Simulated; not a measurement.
# ZnC2S4, r2SCAN: a self-consistent calculation at fixed positions

Program: an electronic-structure code (development build), plane waves with its own PAW datasets. The cell is a known structure type with other elements put in, at an estimated volume. It was generated, and needn't be a real material.

## Input

Lengths are in Å, energies in eV and positions fractional. Keys for the starting density, mixing and convergence are left out.

```yaml
crystal:
  lattice:
    - [0.0, 5.113581, 0.0]
    - [5.113581, 0.0, 0.0]
    - [2.55679, 2.55679, -5.064331]
  atoms:
    - { symbol: Zn, position: [0.0, 0.0, 0.0] }
    - { symbol: C, position: [0.75, 0.25, 0.5] }
    - { symbol: S, position: [0.38, 0.39, 0.74] }
    - { symbol: S, position: [0.61, 0.12, 0.26] }
    - { symbol: S, position: [0.88, 0.87, 0.74] }
    - { symbol: S, position: [0.13, 0.62, 0.26] }
    - { symbol: C, position: [0.5, 0.5, 0.0] }
kpoints:
  mp_grid: { grid: [4, 4, 4], shift: [0.0, 0.0, 0.5] }
magnetization:
  spin_polarized: false
scf:
  occupations: { method: fermi_dirac }
  lower_state_search: "off"
hamiltonian:
  pseudopotentials: { kind: paw }
  xc: r2scan
basis:
  ecutwfc: 500
```

## Result

- Free energy: -7444.7666 eV per cell, -1063.5381 eV per atom (its zero depends on the PAW datasets)
- Energy extrapolated to zero smearing: -7444.6813 eV per cell
- Valence electrons: 44
- k-points at the start of the run: 12
- Spin: not polarised

Electrons near each atom are the smooth valence density's integral over a sphere (radii in Å: Zn 1.40, C 1.06, S 1.32). The spheres may overlap, only waves up to 11 Å⁻¹ are summed, and the values aren't ionic charges.

| Atom | Electrons |
|---|---|
| Zn 1 | 11.68 |
| C 2 | 3.20 |
| S 3 | 5.17 |
| S 4 | 5.17 |
| S 5 | 5.17 |
| S 6 | 5.17 |
| C 7 | 3.20 |

Long-wave Fourier components of the smooth valence density, as its integral over the cell times exp(-iG·r), in electrons:

| h k l | d, Å | Re | Im |
|---|---|---|---|
| 0 0 1 | 5.064 | 9.15 | 0.00 |
| 0 1 0 | 4.565 | 6.66 | -2.55 |
| 0 1 1 | 4.565 | 6.66 | 2.55 |
| 1 0 0 | 4.565 | 6.66 | 2.55 |
| 1 0 1 | 4.565 | 6.66 | -2.55 |
| 1 1 1 | 3.616 | 9.09 | 0.00 |
| 1 -1 0 | 3.616 | 9.09 | 0.00 |
| 1 1 0 | 2.943 | 12.6 | 9.83 |
| 1 1 2 | 2.943 | 12.6 | -9.83 |
| 1 -1 1 | 2.943 | 12.6 | 9.83 |
| 1 -1 -1 | 2.943 | 12.6 | -9.83 |
| 0 1 2 | 2.817 | 6.44 | -1.99 |
| 0 1 -1 | 2.817 | 6.44 | 1.99 |
| 1 0 2 | 2.817 | 6.44 | 1.99 |

This state isn't known to be the ground state.
